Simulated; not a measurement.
# I2Ag2, r2SCAN: a self-consistent calculation at fixed positions

Program: an electronic-structure code (development build), plane waves with its own PAW datasets. The cell is strained, with displaced atoms. It was generated, and needn't be a real material.

## Input

Lengths are in Å, energies in eV and positions fractional. Keys for the starting density, mixing and convergence are left out.

```yaml
crystal:
  lattice:
    - [-3.172135, 6.340566, 3.053249]
    - [3.007869, -0.012839, 2.91466]
    - [2.976652, 3.063352, 0.018378]
  atoms:
    - { symbol: I, position: [0.282716, 0.779737, 0.463965] }
    - { symbol: I, position: [0.788881, 0.319168, 0.495408] }
    - { symbol: Ag, position: [0.002978, 0.043227, 0.947564] }
    - { symbol: Ag, position: [0.507285, 0.549314, 0.009692] }
kpoints:
  mp_grid: { grid: [3, 5, 5], shift: [0.5, 0.0, 0.0] }
magnetization:
  spin_polarized: false
scf:
  occupations: { method: fermi_dirac }
  lower_state_search: "off"
hamiltonian:
  pseudopotentials: { kind: paw }
  xc: r2scan
basis:
  ecutwfc: 500
```

## Result

- Free energy: -30264.8341 eV per cell, -7566.2085 eV per atom (its zero depends on the PAW datasets)
- Energy extrapolated to zero smearing: -30264.8340 eV per cell
- Valence electrons: 72
- k-points at the start of the run: 38
- Spin: not polarised

Electrons near each atom are the smooth valence density's integral over a sphere (radii in Å: I 1.40, Ag 1.40). The spheres may overlap, only waves up to 11 Å⁻¹ are summed, and the values aren't ionic charges.

| Atom | Electrons |
|---|---|
| I 1 | 15.14 |
| I 2 | 15.15 |
| Ag 3 | 17.96 |
| Ag 4 | 17.92 |

Long-wave Fourier components of the smooth valence density, as the integral over the cell of the density times exp(-iG·r), in electrons:

| h k l | d, Å | Re | Im |
|---|---|---|---|
| 1 0 0 | 7.185 | 0.59 | 0.34 |
| 1 0 1 | 3.669 | -3.37 | 6.17 |
| 0 1 1 | 3.613 | 6.00 | 5.02 |
| 2 0 0 | 3.593 | 7.31 | 8.32 |
| 0 1 0 | 3.542 | -2.55 | 1.39 |
| 1 -1 0 | 3.483 | 4.36 | 5.19 |
| 1 1 1 | 3.468 | 6.36 | 3.67 |
| 0 0 1 | 3.441 | 4.61 | 0.77 |
| 2 0 1 | 3.118 | 44.9 | -4.74 |
| 1 -1 -1 | 3.031 | 44.7 | 2.28 |
| 1 1 0 | 2.939 | 40.6 | -17.9 |
| 2 -1 0 | 2.842 | 1.58 | -0.05 |
| 2 1 1 | 2.790 | -2.69 | 8.52 |
| 1 0 -1 | 2.739 | 0.68 | -4.74 |

This state isn't known to be the ground state.
